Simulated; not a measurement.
# Ni2As2O6, r2SCAN: a self-consistent calculation at fixed positions

Program: an electronic-structure code (development build), plane waves with its own PAW datasets. The cell is a known structure type with other elements put in, at an estimated volume. It was generated, and needn't be a real material.

## Input

Lengths are in Å, energies in eV and positions fractional. Keys for the starting density, mixing and convergence are left out.

```yaml
crystal:
  lattice:
    - [5.033421, 0.0, 0.0]
    - [-2.51671, 4.359071, 0.0]
    - [-2.51671, 1.45302, 5.360822]
  atoms:
    - { symbol: Ni, position: [0.0, 0.0, 0.0] }
    - { symbol: Ni, position: [0.5, 0.5, 0.5] }
    - { symbol: As, position: [0.25, 0.75, 0.75] }
    - { symbol: As, position: [0.75, 0.25, 0.25] }
    - { symbol: O, position: [0.9701, 0.4701, 0.75] }
    - { symbol: O, position: [0.5299, 0.75, 0.75] }
    - { symbol: O, position: [0.25, 0.0299, 0.75] }
    - { symbol: O, position: [0.0299, 0.5299, 0.25] }
    - { symbol: O, position: [0.4701, 0.25, 0.25] }
    - { symbol: O, position: [0.75, 0.9701, 0.25] }
kpoints:
  mp_grid: { grid: [4, 4, 4], shift: [0.0, 0.0, 0.0] }
magnetization:
  spin_polarized: false
scf:
  occupations: { method: cold, width: 0.0114 }
  lower_state_search: "off"
hamiltonian:
  pseudopotentials: { kind: paw }
  xc: r2scan
basis:
  ecutwfc: 500
```

## Result

- Free energy: -24808.2318 eV per cell, -2480.8232 eV per atom (its zero depends on the PAW datasets)
- Energy extrapolated to zero smearing: -24808.2320 eV per cell
- Valence electrons: 102
- k-points at the start of the run: 13
- Spin: not polarised

Electrons near each atom are the smooth valence density's integral over a sphere (radii in Å: Ni 1.38, As 1.40, O 0.95). The spheres may overlap, only waves up to 11 Å⁻¹ are summed, and the values aren't ionic charges.

| Atom | Electrons |
|---|---|
| Ni 1 | 17.18 |
| Ni 2 | 17.18 |
| As 3 | 20.20 |
| As 4 | 20.20 |
| O 5 | 6.28 |
| O 6 | 6.28 |
| O 7 | 6.28 |
| O 8 | 6.28 |
| O 9 | 6.28 |
| O 10 | 6.28 |

Long-wave Fourier components of the smooth valence density, as its integral over the cell times exp(-iG·r), in electrons:

| h k l | d, Å | Re | Im |
|---|---|---|---|
| 1 0 -1 | 3.832 | 1.33 | 0.00 |
| 0 1 1 | 3.832 | 1.33 | 0.00 |
| 1 -1 0 | 3.832 | 1.33 | 0.00 |
| 0 1 -1 | 2.955 | 52.3 | 0.00 |
| 1 0 1 | 2.955 | 52.3 | 0.00 |
| 1 -1 -2 | 2.955 | 52.3 | 0.00 |
| 0 0 2 | 2.680 | -17.9 | 0.00 |
| 1 1 0 | 2.517 | 31.9 | 0.00 |
| 1 -2 -1 | 2.517 | 31.9 | 0.00 |
| 2 -1 -1 | 2.517 | 31.9 | 0.00 |
| 1 1 -1 | 2.278 | -16.8 | 0.00 |
| 1 1 1 | 2.278 | 16.8 | 0.00 |
| 1 -2 0 | 2.278 | 16.8 | 0.00 |
| 1 -2 -2 | 2.278 | -16.8 | 0.00 |

This state isn't known to be the ground state.
